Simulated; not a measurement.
# MoKRb2F6, PBE: a self-consistent calculation at fixed positions

Program: an electronic-structure code (development build), plane waves with its own PAW datasets. The cell is strained, with displaced atoms. It was generated, and needn't be a real material.

## Input

Lengths are in Å, energies in eV and positions fractional. Keys for the starting density, mixing and convergence are left out.

```yaml
crystal:
  lattice:
    - [0.001518, 4.322934, 4.342931]
    - [4.37758, -0.028251, 4.3727]
    - [4.329694, 4.304818, 0.019634]
  atoms:
    - { symbol: Mo, position: [0.017393, 0.972879, 0.013425] }
    - { symbol: K, position: [0.513158, 0.504207, 0.4564] }
    - { symbol: Rb, position: [0.211491, 0.259558, 0.30068] }
    - { symbol: Rb, position: [0.735202, 0.774199, 0.753018] }
    - { symbol: F, position: [0.743962, 0.225155, 0.243947] }
    - { symbol: F, position: [0.251982, 0.747603, 0.25462] }
    - { symbol: F, position: [0.205612, 0.78451, 0.795372] }
    - { symbol: F, position: [0.779093, 0.224098, 0.78465] }
    - { symbol: F, position: [0.252402, 0.231833, 0.763816] }
    - { symbol: F, position: [0.777515, 0.766337, 0.247084] }
kpoints:
  mp_grid: { grid: [4, 4, 4], shift: [0.5, 0.0, 0.5] }
magnetization:
  spin_polarized: false
scf:
  occupations: { method: fermi_dirac }
  lower_state_search: "off"
hamiltonian:
  pseudopotentials: { kind: paw }
  xc: pbe
basis:
  ecutwfc: 420
```

## Result

- Free energy: -17884.6283 eV per cell, -1788.4628 eV per atom (its zero depends on the PAW datasets)
- Energy extrapolated to zero smearing: -17884.4365 eV per cell
- Valence electrons: 83
- k-points at the start of the run: 32
- Spin: not polarised

Electrons near each atom are the smooth valence density's integral over a sphere (radii in Å: Mo 1.40, K 1.40, Rb 1.40, F 0.96). The spheres may overlap, only waves up to 11 Å⁻¹ are summed, and the values aren't ionic charges.

| Atom | Electrons |
|---|---|
| Mo 1 | 13.42 |
| K 2 | 8.29 |
| Rb 3 | 7.47 |
| Rb 4 | 7.46 |
| F 5 | 6.74 |
| F 6 | 6.77 |
| F 7 | 6.84 |
| F 8 | 6.73 |
| F 9 | 6.71 |
| F 10 | 6.77 |

Long-wave Fourier components of the smooth valence density, as its integral over the cell times exp(-iG·r), in electrons:

| h k l | d, Å | Re | Im |
|---|---|---|---|
| 0 1 0 | 5.055 | 9.04 | 1.83 |
| 1 1 1 | 5.012 | 10.3 | -1.93 |
| 1 0 0 | 5.010 | 8.36 | -0.35 |
| 0 0 1 | 4.982 | 6.07 | -2.93 |
| 0 1 1 | 4.353 | 18.8 | 6.71 |
| 1 1 0 | 4.348 | 17.6 | 1.77 |
| 1 0 1 | 4.328 | 17.6 | 0.85 |
| 1 2 1 | 3.094 | 11.7 | 1.07 |
| 1 -1 0 | 3.085 | 11.0 | -1.23 |
| 0 1 -1 | 3.071 | 10.3 | -0.75 |
| 2 1 1 | 3.064 | 11.1 | 6.53 |
| 1 0 -1 | 3.059 | 10.4 | -1.29 |
| 1 1 2 | 3.053 | 10.8 | 1.28 |
| 0 2 1 | 2.639 | -0.37 | 1.61 |

This state isn't known to be the ground state.
